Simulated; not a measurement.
# F6SnCu, r2SCAN +U: a self-consistent calculation at fixed positions

Program: an electronic-structure code (development build), plane waves with its own PAW datasets. The cell matches entry 8103869 of the Crystallography Open Database, at 1.002 times its volume per atom.

## Input

Lengths are in Å, energies in eV and positions fractional. Keys for the starting density, mixing and convergence are left out.

```yaml
crystal:
  lattice:
    - [5.50657093, 0.0, 0.0]
    - [-2.2657393, 4.57834899, 0.0]
    - [-0.23155016, -3.07124166, 4.27189026]
  atoms:
    - { symbol: F, position: [0.748, 0.118, 0.871] }
    - { symbol: F, position: [0.252, 0.882, 0.129] }
    - { symbol: F, position: [0.737, 0.876, 0.266] }
    - { symbol: F, position: [0.263, 0.124, 0.734] }
    - { symbol: Sn, position: [0.5, 0.0, 0.5] }
    - { symbol: Cu, position: [0.0, 0.0, 0.0] }
    - { symbol: F, position: [0.25, 0.497, 0.364] }
    - { symbol: F, position: [0.75, 0.503, 0.636] }
kpoints:
  mp_grid: { grid: [4, 5, 4], shift: [0.5, 0.5, 0.5] }
magnetization:
  spin_polarized: true
scf:
  occupations: { method: fermi_dirac }
hamiltonian:
  pseudopotentials: { kind: paw }
  xc: r2scan
  hubbard:
    projectors: all-electron-ortho-atomic
    sites: [{ species: Cu, l: d, u_eff: 6.4 }]
basis:
  ecutwfc: 500
```

## Result

- Free energy: -17529.3654 eV per cell, -2191.1707 eV per atom (its zero depends on the PAW datasets)
- Energy extrapolated to zero smearing: -17529.3654 eV per cell
- Valence electrons: 75
- k-points at the start of the run: 40
- Spin: collinear
- Total spin moment of the cell: about 1.0 μB

Electrons near each atom are the smooth valence density's integral over a sphere (radii in Å: F 0.96, Sn 1.40, Cu 1.40). The spheres may overlap, only waves up to 11 Å⁻¹ are summed, and the values aren't ionic charges. The spin moments are the program's own, from other spheres that don't overlap.

| Atom | Electrons | Spin moment, μB |
|---|---|---|
| F 1 | 6.78 | 0.02 |
| F 2 | 6.78 | 0.02 |
| F 3 | 6.78 | 0.00 |
| F 4 | 6.78 | 0.00 |
| Sn 5 | 12.94 | 0.00 |
| Cu 6 | 18.60 | 0.87 |
| F 7 | 6.78 | 0.03 |
| F 8 | 6.78 | 0.03 |

Eigenvalues of the Hubbard occupation matrices (spin up; spin down):

- Cu 6 3d: 0.99 0.99 0.99 0.99 1.00; 0.13 0.99 0.99 1.00 1.00

Long-wave Fourier components of the smooth valence density, as its integral over the cell times exp(-iG·r), in electrons:

| h k l | d, Å | Re | Im |
|---|---|---|---|
| 1 0 0 | 4.632 | 4.83 | 0.00 |
| 0 1 -1 | 4.317 | 5.05 | 0.00 |
| 0 0 1 | 4.272 | 5.26 | 0.00 |
| 1 -1 0 | 4.214 | 5.87 | 0.00 |
| 1 0 -1 | 3.877 | 30.9 | 0.00 |
| 0 1 0 | 3.717 | 30.1 | 0.00 |
| 1 -1 1 | 3.715 | 29.9 | 0.00 |
| 1 1 -1 | 2.795 | 18.1 | 0.00 |
| 2 -1 0 | 2.737 | 15.5 | 0.00 |
| 1 0 1 | 2.709 | 16.0 | 0.00 |
| 0 1 -2 | 2.631 | 8.98 | 0.00 |
| 1 -1 -1 | 2.584 | 5.01 | 0.00 |
| 1 -2 1 | 2.553 | 5.63 | 0.00 |
| 2 0 -1 | 2.415 | 8.23 | 0.00 |

This state isn't known to be the ground state.
